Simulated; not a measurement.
# Tl, PBE: a self-consistent calculation at fixed positions

Program: an electronic-structure code (development build), plane waves with its own PAW datasets. The cell is a known structure type with other elements put in, then strained and with its atoms displaced. It was generated, and needn't be a real material.

## Input

Lengths are in Å, energies in eV and positions fractional. Keys for the starting density, mixing and convergence are left out.

```yaml
crystal:
  lattice:
    - [1.744894, 1.108098, 2.213383]
    - [-1.824594, 0.971284, 2.336531]
    - [-0.158334, -2.192, 2.325414]
  atoms:
    - { symbol: Tl, position: [0.947442, 0.01857, 0.026758] }
kpoints:
  mp_grid: { grid: [6, 6, 6], shift: [0.0, 0.5, 0.0] }
magnetization:
  spin_polarized: false
scf:
  occupations: { method: fermi_dirac }
  lower_state_search: "off"
hamiltonian:
  pseudopotentials: { kind: paw }
  xc: pbe
basis:
  ecutwfc: 420
```

## Result

- Free energy: -11443.9588 eV per cell, -11443.9588 eV per atom (its zero depends on the PAW datasets)
- Energy extrapolated to zero smearing: -11443.9516 eV per cell
- Valence electrons: 13
- k-points at the start of the run: 108
- Spin: not polarised

Electrons near each atom are the smooth valence density's integral over a sphere (radii in Å: Tl 1.40). The spheres may overlap, only waves up to 11 Å⁻¹ are summed, and the values aren't ionic charges.

| Atom | Electrons |
|---|---|
| Tl 1 | 11.33 |

Long-wave Fourier components of the smooth valence density, as its integral over the cell times exp(-iG·r), in electrons:

| h k l | d, Å | Re | Im |
|---|---|---|---|
| 0 0 1 | 2.950 | 6.68 | -1.13 |
| 1 0 0 | 2.831 | 6.10 | 2.09 |
| 0 1 0 | 2.811 | 6.37 | -0.75 |
| 0 1 1 | 2.439 | 5.08 | -1.49 |
| 1 1 0 | 2.317 | 4.78 | 1.04 |
| 1 1 1 | 2.287 | 4.77 | 0.22 |
| 1 0 1 | 2.220 | 4.51 | 0.74 |
| 1 0 -1 | 1.902 | 3.02 | 1.65 |
| 0 1 -1 | 1.782 | 2.99 | 0.15 |
| 1 -1 0 | 1.778 | 2.68 | 1.28 |
| 1 -1 -1 | 1.592 | 1.83 | 1.30 |
| 1 1 -1 | 1.559 | 1.97 | 0.79 |
| 1 1 2 | 1.532 | 2.01 | -0.25 |
| 1 2 1 | 1.521 | 1.99 | -0.14 |

This state isn't known to be the ground state.
